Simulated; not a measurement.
# Cr2V4O8, PBE +U: a self-consistent calculation at fixed positions

Program: an electronic-structure code (development build), plane waves with its own PAW datasets. The cell is a known structure type with other elements put in, at an estimated volume. It was generated, and needn't be a real material.

## Input

Lengths are in Å, energies in eV and positions fractional. Keys for the starting density, mixing and convergence are left out.

```yaml
crystal:
  lattice:
    - [0.0, 4.08344228, 4.08344228]
    - [4.08344228, 0.0, 4.08344228]
    - [4.08344228, 4.08344228, 0.0]
  atoms:
    - { symbol: Cr, position: [0.125, 0.125, 0.125], spin: 3.0 }
    - { symbol: Cr, position: [0.875, 0.875, 0.875], spin: 3.0 }
    - { symbol: V, position: [0.5, 0.5, 0.5], spin: 2.0 }
    - { symbol: V, position: [0.0, 0.5, 0.5], spin: 2.0 }
    - { symbol: V, position: [0.5, 0.5, 0.0], spin: 2.0 }
    - { symbol: V, position: [0.5, 0.0, 0.5], spin: 2.0 }
    - { symbol: O, position: [0.2633, 0.2633, 0.2633] }
    - { symbol: O, position: [0.2899, 0.7367, 0.7367] }
    - { symbol: O, position: [0.2633, 0.2633, 0.7101] }
    - { symbol: O, position: [0.7367, 0.2899, 0.7367] }
    - { symbol: O, position: [0.7101, 0.2633, 0.2633] }
    - { symbol: O, position: [0.7367, 0.7367, 0.7367] }
    - { symbol: O, position: [0.2633, 0.7101, 0.2633] }
    - { symbol: O, position: [0.7367, 0.7367, 0.2899] }
kpoints:
  mp_grid: { grid: [4, 4, 4], shift: [0.0, 0.0, 0.0] }
magnetization:
  spin_polarized: true
scf:
  occupations: { method: fermi_dirac }
hamiltonian:
  pseudopotentials: { kind: paw }
  xc: pbe
  hubbard:
    projectors: all-electron-ortho-atomic
    sites:
      - { species: Cr, l: d, u_eff: 1.96 }
      - { species: V, l: d, u_eff: 6.99 }
total_charge: 2
basis:
  ecutwfc: 420
```

## Result

- Free energy: -22958.7367 eV per cell, -1639.9098 eV per atom (its zero depends on the PAW datasets)
- Energy extrapolated to zero smearing: -22958.7056 eV per cell
- Valence electrons: 126
- k-points at the start of the run: 36 (the crystal's symmetry wasn't imposed)
- Spin: collinear
- Total spin moment of the cell: about 14.0 μB

Electrons near each atom are the smooth valence density's integral over a sphere (radii in Å: Cr 1.40, V 1.40, O 0.95). The spheres may overlap, only waves up to 11 Å⁻¹ are summed, and the values aren't ionic charges. The spin moments are the program's own, from other spheres that don't overlap.

| Atom | Electrons | Spin moment, μB |
|---|---|---|
| Cr 1 | 13.52 | 2.53 |
| Cr 2 | 13.52 | 2.53 |
| V 3 | 13.30 | 1.52 |
| V 4 | 13.30 | 1.52 |
| V 5 | 13.30 | 1.52 |
| V 6 | 13.30 | 1.50 |
| O 7 | 5.86 | -0.05 |
| O 8 | 5.86 | -0.05 |
| O 9 | 5.86 | -0.04 |
| O 10 | 5.87 | 0.00 |
| O 11 | 5.86 | -0.05 |
| O 12 | 5.86 | -0.05 |
| O 13 | 5.87 | 0.00 |
| O 14 | 5.86 | -0.04 |

Long-wave Fourier components of the smooth valence density, as its integral over the cell times exp(-iG·r), in electrons:

| h k l | d, Å | Re | Im |
|---|---|---|---|
| 0 0 1 | 4.715 | -10.0 | 0.00 |
| 0 1 0 | 4.715 | -10.2 | 0.00 |
| 1 0 0 | 4.715 | -10.0 | 0.00 |
| 1 1 1 | 4.715 | 10.0 | 0.00 |
| 1 0 1 | 4.083 | 0.05 | 0.00 |
| 1 1 0 | 4.083 | -0.05 | 0.00 |
| 0 1 -1 | 2.887 | 18.9 | 0.00 |
| 1 0 -1 | 2.887 | 19.1 | 0.00 |
| 1 1 2 | 2.887 | -19.1 | 0.00 |
| 1 2 1 | 2.887 | -19.0 | 0.00 |
| 1 -1 0 | 2.887 | 19.0 | 0.00 |
| 2 1 1 | 2.887 | -19.1 | 0.00 |
| 0 1 2 | 2.462 | -24.1 | 0.00 |
| 0 2 1 | 2.462 | -24.2 | 0.00 |

This state isn't known to be the ground state.
